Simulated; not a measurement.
# Zn2Sc2, BLYP: a self-consistent calculation at fixed positions

Program: an electronic-structure code (development build), plane waves with its own PAW datasets. The cell is a known structure type with other elements put in, at an estimated volume, with no exact symmetry. It was generated, and needn't be a real material.

## Input

Lengths are in Å, energies in eV and positions fractional. Keys for the starting density, mixing and convergence are left out.

```yaml
crystal:
  lattice:
    - [-0.00705267, 3.34414107, 3.46012414]
    - [3.3100985, 0.04077498, 3.41229749]
    - [3.36017699, 3.34639191, -0.0093035]
  atoms:
    - { symbol: Zn, position: [0.483366, 0.528023, 0.49003] }
    - { symbol: Zn, position: [0.793736, 0.739115, 0.778251] }
    - { symbol: Sc, position: [0.998412, 0.057759, 0.976078] }
    - { symbol: Sc, position: [0.220174, 0.263466, 0.278591] }
kpoints:
  mp_grid: { grid: [5, 5, 5], shift: [0.0, 0.5, 0.0] }
magnetization:
  spin_polarized: false
scf:
  occupations: { method: fermi_dirac }
  lower_state_search: "off"
hamiltonian:
  pseudopotentials: { kind: paw }
  xc: blyp
basis:
  ecutwfc: 420
```

## Result

- Free energy: -10940.3537 eV per cell, -2735.0884 eV per atom (its zero depends on the PAW datasets)
- Energy extrapolated to zero smearing: -10940.2584 eV per cell
- Valence electrons: 46
- k-points at the start of the run: 63
- Spin: not polarised

Electrons near each atom are the smooth valence density's integral over a sphere (radii in Å: Zn 1.40, Sc 1.40). The spheres may overlap, only waves up to 11 Å⁻¹ are summed, and the values aren't ionic charges.

| Atom | Electrons |
|---|---|
| Zn 1 | 11.27 |
| Zn 2 | 11.30 |
| Sc 3 | 9.67 |
| Sc 4 | 9.65 |

Long-wave Fourier components of the smooth valence density, as its integral over the cell times exp(-iG·r), in electrons:

| h k l | d, Å | Re | Im |
|---|---|---|---|
| 0 0 1 | 3.912 | -1.71 | 2.49 |
| 1 0 0 | 3.907 | 2.19 | 0.79 |
| 1 1 1 | 3.898 | -5.13 | -2.73 |
| 0 1 0 | 3.834 | -3.62 | 0.91 |
| 1 1 0 | 3.440 | -0.23 | -1.99 |
| 0 1 1 | 3.338 | 0.08 | 0.31 |
| 1 0 1 | 3.325 | 0.70 | 6.47 |
| 1 0 -1 | 2.416 | 24.6 | 0.72 |
| 2 1 1 | 2.405 | 23.2 | -4.20 |
| 0 1 -1 | 2.377 | 23.5 | -1.94 |
| 1 2 1 | 2.376 | 23.2 | -7.08 |
| 1 1 2 | 2.371 | 23.2 | -5.00 |
| 1 -1 0 | 2.340 | 23.2 | 2.75 |
| 2 1 0 | 2.076 | -6.67 | -3.28 |

This state isn't known to be the ground state.
